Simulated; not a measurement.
# Cs2Al2F8, PBE: a self-consistent calculation at fixed positions

Program: an electronic-structure code (development build), plane waves with its own PAW datasets. The cell is a known structure type with other elements put in, at an estimated volume. It was generated, and needn't be a real material.

## Input

Lengths are in Å, energies in eV and positions fractional. Keys for the starting density, mixing and convergence are left out.

```yaml
crystal:
  lattice:
    - [5.250724, 0.0, 0.0]
    - [0.0, 5.250724, 0.0]
    - [0.0, 0.0, 6.437131]
  atoms:
    - { symbol: Cs, position: [0.0, 0.5, 0.5] }
    - { symbol: Cs, position: [0.5, 0.0, 0.5] }
    - { symbol: Al, position: [0.0, 0.0, 0.0] }
    - { symbol: Al, position: [0.5, 0.5, 0.0] }
    - { symbol: F, position: [0.237, 0.737, 0.0] }
    - { symbol: F, position: [0.263, 0.237, 0.0] }
    - { symbol: F, position: [0.763, 0.263, 0.0] }
    - { symbol: F, position: [0.737, 0.763, 0.0] }
    - { symbol: F, position: [0.0, 0.0, 0.273] }
    - { symbol: F, position: [0.5, 0.5, 0.727] }
    - { symbol: F, position: [0.0, 0.0, 0.727] }
    - { symbol: F, position: [0.5, 0.5, 0.273] }
kpoints:
  mp_grid: { grid: [4, 4, 3], shift: [0.5, 0.5, 0.5] }
magnetization:
  spin_polarized: false
scf:
  occupations: { method: gaussian, width: 0.1404 }
  lower_state_search: "off"
hamiltonian:
  pseudopotentials: { kind: paw }
  xc: pbe
basis:
  ecutwfc: 420
```

## Result

- Free energy: -18901.0566 eV per cell, -1575.0880 eV per atom (its zero depends on the PAW datasets)
- Energy extrapolated to zero smearing: -18901.0566 eV per cell
- Valence electrons: 80
- k-points at the start of the run: 6
- Spin: not polarised

Electrons near each atom are the smooth valence density's integral over a sphere (radii in Å: Cs 1.40, Al 1.40, F 0.96). The spheres may overlap, only waves up to 11 Å⁻¹ are summed, and the values aren't ionic charges.

| Atom | Electrons |
|---|---|
| Cs 1 | 6.72 |
| Cs 2 | 6.72 |
| Al 3 | 4.45 |
| Al 4 | 4.45 |
| F 5 | 6.80 |
| F 6 | 6.80 |
| F 7 | 6.80 |
| F 8 | 6.80 |
| F 9 | 6.78 |
| F 10 | 6.78 |
| F 11 | 6.78 |
| F 12 | 6.78 |

Long-wave Fourier components of the smooth valence density, as the integral over the cell of the density times exp(-iG·r), in electrons:

| h k l | d, Å | Re | Im |
|---|---|---|---|
| 0 0 1 | 6.437 | 13.0 | 0.00 |
| 1 1 0 | 3.713 | 17.1 | 0.00 |
| 1 -1 0 | 3.713 | 17.1 | 0.00 |
| 0 0 2 | 3.219 | 8.60 | 0.00 |
| 1 1 1 | 3.216 | 4.39 | 0.00 |
| 1 1 -1 | 3.216 | 4.39 | 0.00 |
| 1 -1 1 | 3.216 | 4.39 | 0.00 |
| 1 -1 -1 | 3.216 | 4.39 | 0.00 |
| 0 2 0 | 2.625 | 5.05 | 0.00 |
| 2 0 0 | 2.625 | 5.05 | 0.00 |
| 1 1 2 | 2.432 | -22.0 | 0.00 |
| 1 1 -2 | 2.432 | -22.0 | 0.00 |
| 1 -1 2 | 2.432 | -22.0 | 0.00 |
| 1 -1 -2 | 2.432 | -22.0 | 0.00 |

This state isn't known to be the ground state.
